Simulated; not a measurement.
# InLu3N, a composed functional: a self-consistent calculation at fixed positions

Program: an electronic-structure code (development build), plane waves with its own PAW datasets. The cell is strained, with displaced atoms. It was generated, and needn't be a real material.

## Input

Lengths are in Å, energies in eV and positions fractional. Keys for the starting density, mixing and convergence are left out.

```yaml
crystal:
  lattice:
    - [4.709464, 0.014344, 0.049245]
    - [0.014344, 4.659765, 0.036787]
    - [0.049245, 0.036787, 4.693297]
  atoms:
    - { symbol: In, position: [0.011221, 0.997485, 0.011068] }
    - { symbol: Lu, position: [0.489795, 0.504737, 0.000648] }
    - { symbol: Lu, position: [0.001249, 0.492745, 0.499347] }
    - { symbol: Lu, position: [0.476772, 0.998473, 0.510734] }
    - { symbol: "N", position: [0.508321, 0.486423, 0.5027] }
kpoints:
  mp_grid: { grid: [4, 4, 4], shift: [0.5, 0.5, 0.0] }
magnetization:
  spin_polarized: false
scf:
  occupations: { method: fermi_dirac, width: 0.0175 }
  lower_state_search: "off"
hamiltonian:
  pseudopotentials: { kind: paw }
  xc:
    exchange: { pbe: { weight: 1.0, kappa: 1.092, mu: 0.1707 } }
    correlation: lda
basis:
  ecutwfc: 420
```

## Result

- Free energy: -50263.3590 eV per cell, -10052.6718 eV per atom (its zero depends on the PAW datasets)
- Energy extrapolated to zero smearing: -50263.3582 eV per cell
- Valence electrons: 93
- k-points at the start of the run: 32
- Spin: not polarised

Electrons near each atom are the smooth valence density's integral over a sphere (radii in Å: In 1.40, Lu 1.40, N 1.02). The spheres may overlap, only waves up to 11 Å⁻¹ are summed, and the values aren't ionic charges.

| Atom | Electrons |
|---|---|
| In 1 | 11.63 |
| Lu 2 | 23.01 |
| Lu 3 | 23.00 |
| Lu 4 | 23.02 |
| N 5 | 4.95 |

Long-wave Fourier components of the smooth valence density, as its integral over the cell times exp(-iG·r), in electrons:

| h k l | d, Å | Re | Im |
|---|---|---|---|
| 1 0 0 | 4.709 | -14.8 | -5.08 |
| 0 0 1 | 4.692 | -15.0 | 0.60 |
| 0 1 0 | 4.659 | -15.0 | -0.34 |
| 1 0 1 | 3.359 | -6.20 | -1.03 |
| 0 1 1 | 3.332 | -6.10 | 2.39 |
| 1 1 0 | 3.322 | -5.90 | -3.21 |
| 1 -1 0 | 3.302 | -6.06 | -1.03 |
| 1 0 -1 | 3.289 | -6.46 | 2.67 |
| 0 1 -1 | 3.281 | -6.10 | 0.91 |
| 1 1 1 | 2.745 | 52.4 | 1.70 |
| 1 -1 1 | 2.705 | 51.8 | 1.21 |
| 1 -1 -1 | 2.696 | 51.5 | 4.19 |
| 1 1 -1 | 2.679 | 51.2 | 4.64 |
| 2 0 0 | 2.354 | 51.5 | 4.71 |

This state isn't known to be the ground state.
